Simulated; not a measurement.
# S4Cl4Nb2, r2SCAN: a self-consistent calculation at fixed positions

Program: an electronic-structure code (development build), plane waves with its own PAW datasets. The cell matches entry 1540014 of the Crystallography Open Database, at 0.975 times its volume per atom.

## Input

Lengths are in Å, energies in eV and positions fractional. Keys for the starting density, mixing and convergence are left out.

```yaml
crystal:
  lattice:
    - [-0.37533606, 5.510198, 3.10161722]
    - [5.8736539, 0.0, 3.10161722]
    - [6.24898996, 5.510198, 0.0]
  atoms:
    - { symbol: S, position: [0.856, 0.182, 0.144] }
    - { symbol: S, position: [0.144, 0.818, 0.856] }
    - { symbol: Cl, position: [0.431, 0.249, 0.985] }
    - { symbol: Cl, position: [0.985, 0.335, 0.431] }
    - { symbol: Cl, position: [0.569, 0.751, 0.015] }
    - { symbol: Cl, position: [0.015, 0.665, 0.569] }
    - { symbol: Nb, position: [0.13, 0.87, 0.13] }
    - { symbol: Nb, position: [0.87, 0.13, 0.87] }
    - { symbol: S, position: [0.657, 0.803, 0.343] }
    - { symbol: S, position: [0.343, 0.197, 0.657] }
kpoints:
  mp_grid: { grid: [4, 4, 4], shift: [0.5, 0.0, 0.5] }
magnetization:
  spin_polarized: false
scf:
  occupations: { method: cold, width: 0.0468 }
  lower_state_search: "off"
hamiltonian:
  pseudopotentials: { kind: paw }
  xc: r2scan
basis:
  ecutwfc: 500
```

## Result

- Free energy: -17096.9062 eV per cell, -1709.6906 eV per atom (its zero depends on the PAW datasets)
- Energy extrapolated to zero smearing: -17096.9062 eV per cell
- Valence electrons: 78
- k-points at the start of the run: 22
- Spin: not polarised

Electrons near each atom are the smooth valence density's integral over a sphere (radii in Å: S 1.32, Cl 1.28, Nb 1.40). The spheres may overlap, only waves up to 11 Å⁻¹ are summed, and the values aren't ionic charges.

| Atom | Electrons |
|---|---|
| S 1 | 5.56 |
| S 2 | 5.56 |
| Cl 3 | 6.27 |
| Cl 4 | 6.27 |
| Cl 5 | 6.27 |
| Cl 6 | 6.27 |
| Nb 7 | 11.41 |
| Nb 8 | 11.41 |
| S 9 | 5.58 |
| S 10 | 5.58 |

Long-wave Fourier components of the smooth valence density, as its integral over the cell times exp(-iG·r), in electrons:

| h k l | d, Å | Re | Im |
|---|---|---|---|
| 0 1 1 | 6.204 | 25.4 | 0.00 |
| 1 0 1 | 5.510 | -2.51 | 0.00 |
| 0 0 1 | 5.157 | 15.3 | 0.00 |
| 1 0 0 | 5.157 | 15.3 | 0.00 |
| 0 1 0 | 4.776 | 14.3 | 0.00 |
| 1 1 1 | 4.776 | 14.3 | 0.00 |
| 1 1 2 | 4.120 | -1.39 | 0.00 |
| 1 -1 0 | 4.120 | -1.39 | 0.00 |
| 0 1 2 | 3.464 | 2.59 | 0.00 |
| 1 -1 -1 | 3.464 | 2.59 | 0.00 |
| 0 2 1 | 3.130 | 8.17 | 0.00 |
| 1 2 2 | 3.130 | 8.17 | 0.00 |
| 1 0 2 | 3.109 | -11.7 | 0.00 |
| 2 0 1 | 3.109 | -11.7 | 0.00 |

This state isn't known to be the ground state.
